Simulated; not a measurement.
# La2GeMgO6, a composed functional: a self-consistent calculation at fixed positions

Program: an electronic-structure code (development build), plane waves with its own PAW datasets. The cell is a known structure type with other elements put in, at an estimated volume, with no exact symmetry. It was generated, and needn't be a real material.

## Input

Lengths are in Å, energies in eV and positions fractional. Keys for the starting density, mixing and convergence are left out.

```yaml
crystal:
  lattice:
    - [2.80945002, 1.59502639, 4.45330876]
    - [-2.56371387, 1.58693423, 4.30376788]
    - [0.11586039, -3.15665567, 4.36947514]
  atoms:
    - { symbol: La, position: [0.774823, 0.756697, 0.711827] }
    - { symbol: Ge, position: [0.469281, 0.522144, 0.480657] }
    - { symbol: Mg, position: [0.963722, 0.007899, 0.997992] }
    - { symbol: O, position: [0.7199, 0.233889, 0.793732] }
    - { symbol: O, position: [0.712222, 0.714445, 0.344114] }
    - { symbol: O, position: [0.30314, 0.775202, 0.638468] }
    - { symbol: O, position: [0.150698, 0.346731, 0.787772] }
    - { symbol: O, position: [0.780663, 0.164399, 0.318427] }
    - { symbol: O, position: [0.329822, 0.73474, 0.181008] }
    - { symbol: La, position: [0.253473, 0.251464, 0.221634] }
kpoints:
  mp_grid: { grid: [4, 4, 4], shift: [0.0, 0.5, 0.5] }
magnetization:
  spin_polarized: false
scf:
  occupations: { method: gaussian, width: 0.2438 }
  lower_state_search: "off"
hamiltonian:
  pseudopotentials: { kind: paw }
  xc: { exchange: b88, correlation: lda }
basis:
  ecutwfc: 420
```

## Result

- Free energy: -22423.7091 eV per cell, -2242.3709 eV per atom (its zero depends on the PAW datasets)
- Energy extrapolated to zero smearing: -22423.7091 eV per cell
- Valence electrons: 82
- k-points at the start of the run: 32
- Spin: not polarised

Electrons near each atom are the smooth valence density's integral over a sphere (radii in Å: La 1.40, Ge 1.40, Mg 1.40, O 0.95). The spheres may overlap, only waves up to 11 Å⁻¹ are summed, and the values aren't ionic charges.

| Atom | Electrons |
|---|---|
| La 1 | 8.54 |
| Ge 2 | 15.87 |
| Mg 3 | 10.51 |
| O 4 | 5.84 |
| O 5 | 5.92 |
| O 6 | 6.08 |
| O 7 | 5.86 |
| O 8 | 5.86 |
| O 9 | 5.86 |
| La 10 | 8.24 |

Long-wave Fourier components of the smooth valence density, as its integral over the cell times exp(-iG·r), in electrons:

| h k l | d, Å | Re | Im |
|---|---|---|---|
| 1 0 0 | 4.477 | -4.64 | 1.45 |
| 0 0 1 | 4.459 | -7.11 | -0.94 |
| 1 1 1 | 4.370 | -5.69 | -0.44 |
| 0 1 0 | 4.334 | -3.30 | 2.70 |
| 1 0 1 | 3.888 | 14.7 | 3.63 |
| 1 1 0 | 3.852 | 16.4 | -0.33 |
| 0 1 1 | 3.721 | 15.5 | -9.69 |
| 2 1 1 | 2.750 | 13.7 | 3.37 |
| 1 0 -1 | 2.730 | 16.5 | -5.14 |
| 0 1 -1 | 2.723 | 12.4 | -5.87 |
| 1 1 2 | 2.693 | 14.4 | -0.79 |
| 1 -1 0 | 2.683 | 12.1 | 14.1 |
| 1 2 1 | 2.626 | 15.2 | 3.35 |
| 2 1 0 | 2.349 | -10.8 | 2.87 |

This state isn't known to be the ground state.
